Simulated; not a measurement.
# Ba2Co2S4, PBE: a self-consistent calculation at fixed positions

Program: an electronic-structure code (development build), plane waves with its own PAW datasets. The cell is strained, with displaced atoms. It was generated, and needn't be a real material.

## Input

Lengths are in Å, energies in eV and positions fractional. Keys for the starting density, mixing and convergence are left out.

```yaml
crystal:
  lattice:
    - [4.49104, -0.022515, -0.010343]
    - [-0.044031, 8.870644, -0.09058]
    - [0.02369, -0.046525, 4.525474]
  atoms:
    - { symbol: Ba, position: [0.692906, 0.200713, 0.272715] }
    - { symbol: Ba, position: [0.229894, 0.799586, 0.765568] }
    - { symbol: Co, position: [0.710188, 0.569568, 0.25907], spin: 3, spin_axis: [-0.49999, -0.86603, 0.0] }
    - { symbol: Co, position: [0.263433, 0.405601, 0.754689], spin: 3, spin_axis: [1.0, 1.0e-05, 0.0] }
    - { symbol: S, position: [0.793459, 0.839659, 0.247488] }
    - { symbol: S, position: [0.258749, 0.158915, 0.744446] }
    - { symbol: S, position: [0.186755, 0.499134, 0.167445] }
    - { symbol: S, position: [0.780124, 0.511557, 0.752476] }
kpoints:
  mp_grid: { grid: [4, 2, 4], shift: [0.0, 0.5, 0.0] }
magnetization:
  noncollinear: true
  spin_orbit: false
scf:
  occupations: { method: methfessel_paxton, width: 0.0487 }
hamiltonian:
  pseudopotentials: { kind: paw }
  xc: pbe
basis:
  ecutwfc: 420
```

## Result

- Free energy: -25767.8465 eV per cell, -3220.9808 eV per atom (its zero depends on the PAW datasets)
- Energy extrapolated to zero smearing: -25767.8469 eV per cell
- Valence electrons: 78
- k-points at the start of the run: 16
- Spin: spinor wavefunctions
- Total spin moment of the cell: about (-0.1, -0.1, 0.0) μB

Electrons near each atom are the smooth valence density's integral over a sphere (radii in Å: Ba 1.40, Co 1.39, S 1.32). The spheres may overlap, only waves up to 11 Å⁻¹ are summed, and the values aren't ionic charges. The spin moments are the program's own, under a smooth weight round each atom that overlaps its neighbours', so an atom can show some of a neighbour's spin and they needn't add up to the total.

| Atom | Electrons | Spin moment (x, y, z), μB |
|---|---|---|
| Ba 1 | 7.39 | -0.01, -0.01, 0.00 |
| Ba 2 | 7.38 | 0.01, 0.00, 0.00 |
| Co 3 | 16.70 | -0.99, -0.69, 0.00 |
| Co 4 | 16.95 | 0.87, 0.61, 0.00 |
| S 5 | 5.34 | -0.04, -0.03, 0.00 |
| S 6 | 5.43 | 0.06, 0.04, 0.00 |
| S 7 | 5.56 | 0.01, 0.01, 0.00 |
| S 8 | 5.42 | 0.00, 0.00, 0.00 |

Long-wave Fourier components of the smooth valence density, as its integral over the cell times exp(-iG·r), in electrons:

| h k l | d, Å | Re | Im |
|---|---|---|---|
| 0 1 0 | 8.869 | -28.0 | -1.79 |
| 0 0 1 | 4.525 | 1.39 | 0.59 |
| 1 0 0 | 4.491 | -2.85 | -0.61 |
| 0 2 0 | 4.434 | 9.96 | 1.82 |
| 0 1 -1 | 4.064 | -12.1 | 0.17 |
| 1 -1 0 | 4.023 | 13.0 | -3.84 |
| 0 1 1 | 3.998 | 8.69 | 1.39 |
| 1 1 0 | 3.991 | -8.80 | 1.55 |
| 0 2 -1 | 3.200 | 21.7 | 4.70 |
| 1 0 1 | 3.192 | 34.3 | -0.66 |
| 1 0 -1 | 3.183 | -32.3 | -5.63 |
| 1 -2 0 | 3.171 | -21.4 | 0.20 |
| 1 2 0 | 3.140 | 20.4 | 6.78 |
| 0 2 1 | 3.135 | -19.1 | -1.45 |

This state isn't known to be the ground state.
